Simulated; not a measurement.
# Sc8Pt4, PBE: a self-consistent calculation at fixed positions

Program: an electronic-structure code (development build), plane waves with its own PAW datasets. The cell is a known structure type with other elements put in, then strained and with its atoms displaced. It was generated, and needn't be a real material.

## Input

Lengths are in Å, energies in eV and positions fractional. Keys for the starting density, mixing and convergence are left out.

```yaml
crystal:
  lattice:
    - [6.588328, -0.056671, 0.113882]
    - [-0.037891, 4.454696, -0.031965]
    - [0.140276, -0.05889, 8.457267]
  atoms:
    - { symbol: Sc, position: [0.04496, 0.311354, 0.675244] }
    - { symbol: Sc, position: [0.500405, 0.731951, 0.154216] }
    - { symbol: Sc, position: [0.531303, 0.223251, 0.805575] }
    - { symbol: Sc, position: [0.025629, 0.72113, 0.36144] }
    - { symbol: Pt, position: [0.197322, 0.260206, 0.077567] }
    - { symbol: Pt, position: [0.275507, 0.708427, 0.591378] }
    - { symbol: Pt, position: [0.746299, 0.248617, 0.391199] }
    - { symbol: Pt, position: [0.73865, 0.783851, 0.908325] }
    - { symbol: Sc, position: [0.837085, 0.184778, 0.087997] }
    - { symbol: Sc, position: [0.653972, 0.72078, 0.568807] }
    - { symbol: Sc, position: [0.341602, 0.293164, 0.421874] }
    - { symbol: Sc, position: [0.139044, 0.797965, 0.905915] }
kpoints:
  mp_grid: { grid: [3, 4, 2], shift: [0.0, 0.5, 0.0] }
magnetization:
  spin_polarized: false
scf:
  occupations: { method: fermi_dirac }
  lower_state_search: "off"
hamiltonian:
  pseudopotentials: { kind: paw }
  xc: pbe
basis:
  ecutwfc: 420
```

## Result

- Free energy: -67186.8069 eV per cell, -5598.9006 eV per atom (its zero depends on the PAW datasets)
- Energy extrapolated to zero smearing: -67186.6082 eV per cell
- Valence electrons: 160
- k-points at the start of the run: 12
- Spin: not polarised

Electrons near each atom are the smooth valence density's integral over a sphere (radii in Å: Sc 1.40, Pt 1.40). The spheres may overlap, only waves up to 11 Å⁻¹ are summed, and the values aren't ionic charges.

| Atom | Electrons |
|---|---|
| Sc 1 | 9.68 |
| Sc 2 | 9.50 |
| Sc 3 | 9.52 |
| Sc 4 | 9.59 |
| Pt 5 | 17.07 |
| Pt 6 | 17.35 |
| Pt 7 | 17.05 |
| Pt 8 | 17.19 |
| Sc 9 | 10.00 |
| Sc 10 | 9.78 |
| Sc 11 | 9.89 |
| Sc 12 | 9.76 |

Long-wave Fourier components of the smooth valence density, as its integral over the cell times exp(-iG·r), in electrons:

| h k l | d, Å | Re | Im |
|---|---|---|---|
| 0 0 1 | 8.453 | -1.20 | 2.03 |
| 1 0 0 | 6.585 | 1.34 | -0.58 |
| 1 0 1 | 5.282 | 9.35 | 1.19 |
| 1 0 -1 | 5.112 | 2.31 | 7.19 |
| 0 1 0 | 4.454 | -3.62 | 0.16 |
| 0 0 2 | 4.226 | 23.2 | 2.08 |
| 0 1 -1 | 3.963 | 32.1 | -1.91 |
| 0 1 1 | 3.918 | -3.40 | -1.01 |
| 1 -1 0 | 3.718 | 0.20 | 15.2 |
| 1 1 0 | 3.661 | 0.84 | 3.95 |
| 1 0 2 | 3.613 | -23.7 | -1.00 |
| 1 0 -2 | 3.504 | 27.9 | -4.25 |
| 1 -1 1 | 3.442 | 23.8 | 5.52 |
| 1 1 1 | 3.369 | -19.8 | -11.2 |

This state isn't known to be the ground state.
